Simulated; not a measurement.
# Fe2Pt8Ge2, a composed functional: a self-consistent calculation at fixed positions

Program: an electronic-structure code (development build), plane waves with its own PAW datasets. The cell is a known structure type with other elements put in, at an estimated volume. It was generated, and needn't be a real material.

## Input

Lengths are in Å, energies in eV and positions fractional. Keys for the starting density, mixing and convergence are left out.

```yaml
crystal:
  lattice:
    - [0.0, 5.47014475, 0.0]
    - [5.47014475, 0.0, 0.0]
    - [2.73507187, 2.73507187, -5.92992384]
  atoms:
    - { symbol: Fe, position: [0.5, 0.5, 0.0] }
    - { symbol: Fe, position: [0.25, 0.75, 0.5] }
    - { symbol: Pt, position: [0.2548, 0.3486, 0.8356] }
    - { symbol: Pt, position: [0.0986, 0.1596, 0.3356] }
    - { symbol: Pt, position: [0.9096, 0.8158, 0.8356] }
    - { symbol: Pt, position: [0.5658, 0.5048, 0.3356] }
    - { symbol: Pt, position: [0.4952, 0.9014, 0.6644] }
    - { symbol: Pt, position: [0.6514, 0.0904, 0.1644] }
    - { symbol: Pt, position: [0.8404, 0.4342, 0.6644] }
    - { symbol: Pt, position: [0.1842, 0.7452, 0.1644] }
    - { symbol: Ge, position: [0.0, 0.0, 0.0] }
    - { symbol: Ge, position: [0.75, 0.25, 0.5] }
kpoints:
  mp_grid: { grid: [4, 4, 3], shift: [0.5, 0.5, 0.0] }
magnetization:
  spin_polarized: false
scf:
  occupations: { method: fermi_dirac }
  lower_state_search: "off"
hamiltonian:
  pseudopotentials: { kind: paw }
  xc: { exchange: { b88: 0.32, pbe: 0.68 }, correlation: lda }
basis:
  ecutwfc: 420
```

## Result

- Free energy: -118687.5294 eV per cell, -9890.6275 eV per atom (its zero depends on the PAW datasets)
- Energy extrapolated to zero smearing: -118687.2478 eV per cell
- Valence electrons: 204
- k-points at the start of the run: 24
- Spin: not polarised

Electrons near each atom are the smooth valence density's integral over a sphere (radii in Å: Fe 1.40, Pt 1.40, Ge 1.40). The spheres may overlap, only waves up to 11 Å⁻¹ are summed, and the values aren't ionic charges.

| Atom | Electrons |
|---|---|
| Fe 1 | 16.38 |
| Fe 2 | 16.38 |
| Pt 3 | 17.51 |
| Pt 4 | 17.52 |
| Pt 5 | 17.52 |
| Pt 6 | 17.52 |
| Pt 7 | 17.51 |
| Pt 8 | 17.52 |
| Pt 9 | 17.52 |
| Pt 10 | 17.52 |
| Ge 11 | 16.78 |
| Ge 12 | 16.78 |

Long-wave Fourier components of the smooth valence density, as its integral over the cell times exp(-iG·r), in electrons:

| h k l | d, Å | Re | Im |
|---|---|---|---|
| 0 1 0 | 4.967 | -0.95 | 0.95 |
| 0 1 1 | 4.967 | -0.95 | -0.95 |
| 1 0 0 | 4.967 | -0.95 | -0.95 |
| 1 0 1 | 4.967 | -0.95 | 0.95 |
| 1 1 2 | 3.240 | 41.8 | 0.00 |
| 1 -1 1 | 3.240 | 41.8 | 0.00 |
| 1 -1 -1 | 3.240 | 41.8 | 0.00 |
| 1 1 0 | 3.240 | 41.8 | 0.00 |
| 0 1 2 | 3.204 | 11.5 | -11.5 |
| 0 1 -1 | 3.204 | 11.5 | 11.5 |
| 1 0 2 | 3.204 | 11.5 | 11.5 |
| 1 0 -1 | 3.204 | 11.5 | -11.5 |
| 0 0 2 | 2.965 | 1.49 | 0.00 |
| 0 2 1 | 2.735 | -21.1 | 0.00 |

This state isn't known to be the ground state.
